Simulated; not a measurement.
# ReBa2O6Ca, PBE: a self-consistent calculation at fixed positions

Program: an electronic-structure code (development build), plane waves with its own PAW datasets. The cell matches entry 1529018 of the Crystallography Open Database, at 1.049 times its volume per atom.

## Input

Lengths are in Å, energies in eV and positions fractional. Keys for the starting density, mixing and convergence are left out.

```yaml
crystal:
  lattice:
    - [0.0, 5.991266, 0.0]
    - [5.991266, 0.0, 0.0]
    - [2.995633, 2.995633, -4.255088]
  atoms:
    - { symbol: Re, position: [0.0, 0.0, 0.0] }
    - { symbol: Ba, position: [0.75, 0.25, 0.5] }
    - { symbol: Ba, position: [0.25, 0.75, 0.5] }
    - { symbol: O, position: [0.257, 0.212, 0.0] }
    - { symbol: O, position: [0.212, 0.743, 0.0] }
    - { symbol: O, position: [0.743, 0.788, 0.0] }
    - { symbol: O, position: [0.788, 0.257, 0.0] }
    - { symbol: O, position: [0.231, 0.231, 0.538] }
    - { symbol: O, position: [0.769, 0.769, 0.462] }
    - { symbol: Ca, position: [0.5, 0.5, 0.0] }
kpoints:
  mp_grid: { grid: [4, 4, 4], shift: [0.0, 0.0, 0.5] }
magnetization:
  spin_polarized: false
scf:
  occupations: { method: fermi_dirac }
  lower_state_search: "off"
hamiltonian:
  pseudopotentials: { kind: paw }
  xc: pbe
basis:
  ecutwfc: 420
```

## Result

- Free energy: -27998.9683 eV per cell, -2799.8968 eV per atom (its zero depends on the PAW datasets)
- Energy extrapolated to zero smearing: -27998.8910 eV per cell
- Valence electrons: 81
- k-points at the start of the run: 12
- Spin: not polarised

Electrons near each atom are the smooth valence density's integral over a sphere (radii in Å: Re 1.40, Ba 1.40, O 0.95, Ca 1.40). The spheres may overlap, only waves up to 11 Å⁻¹ are summed, and the values aren't ionic charges.

| Atom | Electrons |
|---|---|
| Re 1 | 14.12 |
| Ba 2 | 7.35 |
| Ba 3 | 7.35 |
| O 4 | 5.66 |
| O 5 | 5.66 |
| O 6 | 5.66 |
| O 7 | 5.66 |
| O 8 | 5.67 |
| O 9 | 5.67 |
| Ca 10 | 8.82 |

Long-wave Fourier components of the smooth valence density, as the integral over the cell of the density times exp(-iG·r), in electrons:

| h k l | d, Å | Re | Im |
|---|---|---|---|
| 0 1 0 | 4.899 | 7.11 | 0.00 |
| 0 1 1 | 4.899 | 7.11 | 0.00 |
| 1 0 0 | 4.899 | 7.11 | 0.00 |
| 1 0 1 | 4.899 | 7.11 | 0.00 |
| 0 0 1 | 4.255 | 17.6 | 0.00 |
| 1 1 1 | 4.237 | 17.0 | 0.00 |
| 1 -1 0 | 4.237 | 17.0 | 0.00 |
| 1 1 0 | 3.002 | 11.5 | 0.00 |
| 1 1 2 | 3.002 | 11.5 | 0.00 |
| 1 -1 1 | 3.002 | 11.5 | 0.00 |
| 1 -1 -1 | 3.002 | 11.5 | 0.00 |
| 0 2 1 | 2.996 | 12.5 | 0.00 |
| 2 0 1 | 2.996 | 12.5 | 0.00 |
| 0 1 2 | 2.564 | 0.45 | 0.00 |

This state isn't known to be the ground state.
